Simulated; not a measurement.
# HSiGaCa, r2SCAN: a self-consistent calculation at fixed positions

Program: an electronic-structure code (development build), plane waves with its own PAW datasets. The cell is a slab in vacuum. It was generated, and needn't be a real material.

## Input

Lengths are in Å, energies in eV and positions fractional. Keys for the starting density, mixing and convergence are left out.

```yaml
crystal:
  lattice:
    - [4.030467, 0.0, 0.0]
    - [-2.190541, -6.072218, 0.0]
    - [0.0, 0.0, 11.367896]
  atoms:
    - { symbol: H, position: [0.537227, 0.663864, 0.170018] }
    - { symbol: Si, position: [0.765444, 0.236072, 0.138462] }
    - { symbol: Ga, position: [0.441283, 0.428868, 0.080134] }
    - { symbol: Ca, position: [0.113705, 0.852117, 0.093872] }
kpoints:
  mp_grid: { grid: [5, 3, 1], shift: [0.5, 0.5, 0.0] }
magnetization:
  spin_polarized: false
scf:
  occupations: { method: fermi_dirac, width: 0.1346 }
  lower_state_search: "off"
hamiltonian:
  pseudopotentials: { kind: paw }
  xc: r2scan
basis:
  ecutwfc: 500
```

## Result

- Free energy: -6265.7068 eV per cell, -1566.4267 eV per atom (its zero depends on the PAW datasets)
- Energy extrapolated to zero smearing: -6265.6744 eV per cell
- Valence electrons: 28
- k-points at the start of the run: 8
- Spin: not polarised

Electrons near each atom are the smooth valence density's integral over a sphere (radii in Å: H 0.66, Si 1.40, Ga 1.40, Ca 1.40). The spheres may overlap, only waves up to 11 Å⁻¹ are summed, and the values aren't ionic charges.

| Atom | Electrons |
|---|---|
| H 1 | 0.64 |
| Si 2 | 3.22 |
| Ga 3 | 12.16 |
| Ca 4 | 8.30 |

Long-wave Fourier components of the smooth valence density, as its integral over the cell times exp(-iG·r), in electrons:

| h k l | d, Å | Re | Im |
|---|---|---|---|
| 0 0 1 | 11.368 | 21.7 | -15.0 |
| 0 1 0 | 6.072 | -5.98 | -0.90 |
| 0 0 2 | 5.684 | 8.26 | -20.9 |
| 0 1 1 | 5.356 | -5.48 | 1.97 |
| 0 1 -1 | 5.356 | -4.89 | -3.20 |
| 0 1 2 | 4.150 | -3.29 | 3.83 |
| 0 1 -2 | 4.150 | -3.20 | -4.67 |
| 1 -1 0 | 3.857 | 8.46 | -6.34 |
| 1 0 0 | 3.791 | -5.35 | -5.80 |
| 0 0 3 | 3.789 | -3.16 | -17.7 |
| 1 -1 1 | 3.653 | 4.32 | -9.25 |
| 1 -1 -1 | 3.653 | 10.7 | -1.63 |
| 1 0 1 | 3.597 | -7.10 | -2.86 |
| 1 0 -1 | 3.597 | -1.91 | -7.77 |

This state isn't known to be the ground state.
